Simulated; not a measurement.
# Mn5Ti2Ge2Rh, a composed functional: a self-consistent calculation at fixed positions

Program: an electronic-structure code (development build), plane waves with its own PAW datasets. The cell is a stack of two films. It was generated, and needn't be a real material.

## Input

Lengths are in Å, energies in eV and positions fractional. Keys for the starting density, mixing and convergence are left out.

```yaml
crystal:
  lattice:
    - [3.909676, 0.022764, -0.010609]
    - [0.022764, 3.927867, 0.046544]
    - [-0.029414, 0.129044, 10.925778]
  atoms:
    - { symbol: Mn, position: [0.979013, 0.384628, 0.484365] }
    - { symbol: Mn, position: [0.335394, 0.968334, 0.482697] }
    - { symbol: Ti, position: [0.425838, 0.412607, 0.330815] }
    - { symbol: Ti, position: [0.827983, 0.89853, 0.054641] }
    - { symbol: Ge, position: [0.360755, 0.50645, 0.069301] }
    - { symbol: Ge, position: [0.844405, 0.921225, 0.324959] }
    - { symbol: Mn, position: [0.526845, 0.966642, 0.86454] }
    - { symbol: Mn, position: [0.90662, 0.980232, 0.692977] }
    - { symbol: Mn, position: [0.989501, 0.325508, 0.894439] }
    - { symbol: Rh, position: [0.45003, 0.377174, 0.701815] }
kpoints:
  mp_grid: { grid: [5, 5, 2], shift: [0.0, 0.5, 0.5] }
magnetization:
  spin_polarized: false
scf:
  occupations: { method: fermi_dirac, width: 0.0233 }
  lower_state_search: "off"
hamiltonian:
  pseudopotentials: { kind: paw }
  xc: { exchange: b88, correlation: pbe }
basis:
  ecutwfc: 420
```

## Result

- Free energy: -39564.8189 eV per cell, -3956.4819 eV per atom (its zero depends on the PAW datasets)
- Energy extrapolated to zero smearing: -39564.8053 eV per cell
- Valence electrons: 144
- k-points at the start of the run: 25
- Spin: not polarised

Electrons near each atom are the smooth valence density's integral over a sphere (radii in Å: Mn 1.40, Ti 1.40, Ge 1.40, Rh 1.40). The spheres may overlap, only waves up to 11 Å⁻¹ are summed, and the values aren't ionic charges.

| Atom | Electrons |
|---|---|
| Mn 1 | 14.73 |
| Mn 2 | 14.75 |
| Ti 3 | 11.05 |
| Ti 4 | 11.02 |
| Ge 5 | 13.07 |
| Ge 6 | 13.13 |
| Mn 7 | 14.74 |
| Mn 8 | 14.43 |
| Mn 9 | 14.57 |
| Rh 10 | 16.17 |

Long-wave Fourier components of the smooth valence density, as its integral over the cell times exp(-iG·r), in electrons:

| h k l | d, Å | Re | Im |
|---|---|---|---|
| 0 0 1 | 10.923 | -6.51 | 14.5 |
| 0 0 2 | 5.462 | 8.64 | 17.2 |
| 0 1 0 | 3.927 | 9.95 | -15.0 |
| 1 0 0 | 3.909 | -0.99 | 1.23 |
| 0 1 1 | 3.724 | 8.75 | 13.4 |
| 1 0 -1 | 3.687 | -3.81 | 7.94 |
| 1 0 1 | 3.674 | -7.04 | 5.26 |
| 0 1 -1 | 3.668 | -18.4 | -1.45 |
| 0 0 3 | 3.641 | 9.61 | -18.7 |
| 0 1 2 | 3.225 | 2.20 | 10.4 |
| 1 0 -2 | 3.187 | 14.3 | -14.7 |
| 1 0 2 | 3.171 | 5.80 | -9.90 |
| 0 1 -2 | 3.153 | -12.3 | -8.45 |
| 1 1 0 | 2.787 | -1.76 | 17.6 |

This state isn't known to be the ground state.
